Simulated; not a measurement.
# HSnGaCa, a composed functional: a self-consistent calculation at fixed positions

Program: an electronic-structure code (development build), plane waves with its own PAW datasets. The cell is strained, with displaced atoms. It was generated, and needn't be a real material.

## Input

Lengths are in Å, energies in eV and positions fractional. Keys for the starting density, mixing and convergence are left out.

```yaml
crystal:
  lattice:
    - [2.214329, 3.788783, 0.030879]
    - [-2.284957, 3.82956, 0.028211]
    - [0.003023, 0.038649, 4.903354]
  atoms:
    - { symbol: H, position: [0.671188, 0.669191, 0.952205] }
    - { symbol: Sn, position: [0.290839, 0.364679, 0.442395] }
    - { symbol: Ga, position: [0.651165, 0.712793, 0.653446] }
    - { symbol: Ca, position: [0.944088, 0.985679, 0.005362] }
kpoints:
  mp_grid: { grid: [5, 5, 4], shift: [0.5, 0.0, 0.5] }
magnetization:
  spin_polarized: false
scf:
  occupations: { method: fermi_dirac, width: 0.0129 }
  lower_state_search: "off"
hamiltonian:
  pseudopotentials: { kind: paw }
  xc: { exchange: slater, correlation: none }
basis:
  ecutwfc: 420
```

## Result

- Free energy: -11125.2730 eV per cell, -2781.3182 eV per atom (its zero depends on the PAW datasets)
- Energy extrapolated to zero smearing: -11125.2730 eV per cell
- Valence electrons: 38
- k-points at the start of the run: 50
- Spin: not polarised

Electrons near each atom are the smooth valence density's integral over a sphere (radii in Å: H 0.66, Sn 1.40, Ga 1.40, Ca 1.40). The spheres may overlap, only waves up to 11 Å⁻¹ are summed, and the values aren't ionic charges.

| Atom | Electrons |
|---|---|
| H 1 | 0.71 |
| Sn 2 | 12.30 |
| Ga 3 | 12.33 |
| Ca 4 | 8.42 |

Long-wave Fourier components of the smooth valence density, as its integral over the cell times exp(-iG·r), in electrons:

| h k l | d, Å | Re | Im |
|---|---|---|---|
| 0 0 1 | 4.903 | -8.35 | 5.19 |
| 0 1 0 | 3.905 | -2.68 | 3.85 |
| 1 0 0 | 3.843 | -2.62 | 1.78 |
| 1 1 0 | 3.808 | -6.63 | 2.63 |
| 0 1 1 | 3.065 | 1.89 | 1.75 |
| 0 1 -1 | 3.045 | 21.2 | 1.84 |
| 1 0 1 | 3.038 | 0.86 | 1.82 |
| 1 1 1 | 3.031 | 20.7 | -4.12 |
| 1 0 -1 | 3.011 | 18.9 | 9.48 |
| 1 1 -1 | 2.985 | 3.99 | 3.01 |
| 0 0 2 | 2.451 | 7.23 | -3.11 |
| 1 -1 0 | 2.249 | 16.9 | 6.60 |
| 1 2 0 | 2.229 | 16.6 | -2.18 |
| 2 1 0 | 2.194 | 16.2 | 4.05 |

This state isn't known to be the ground state.
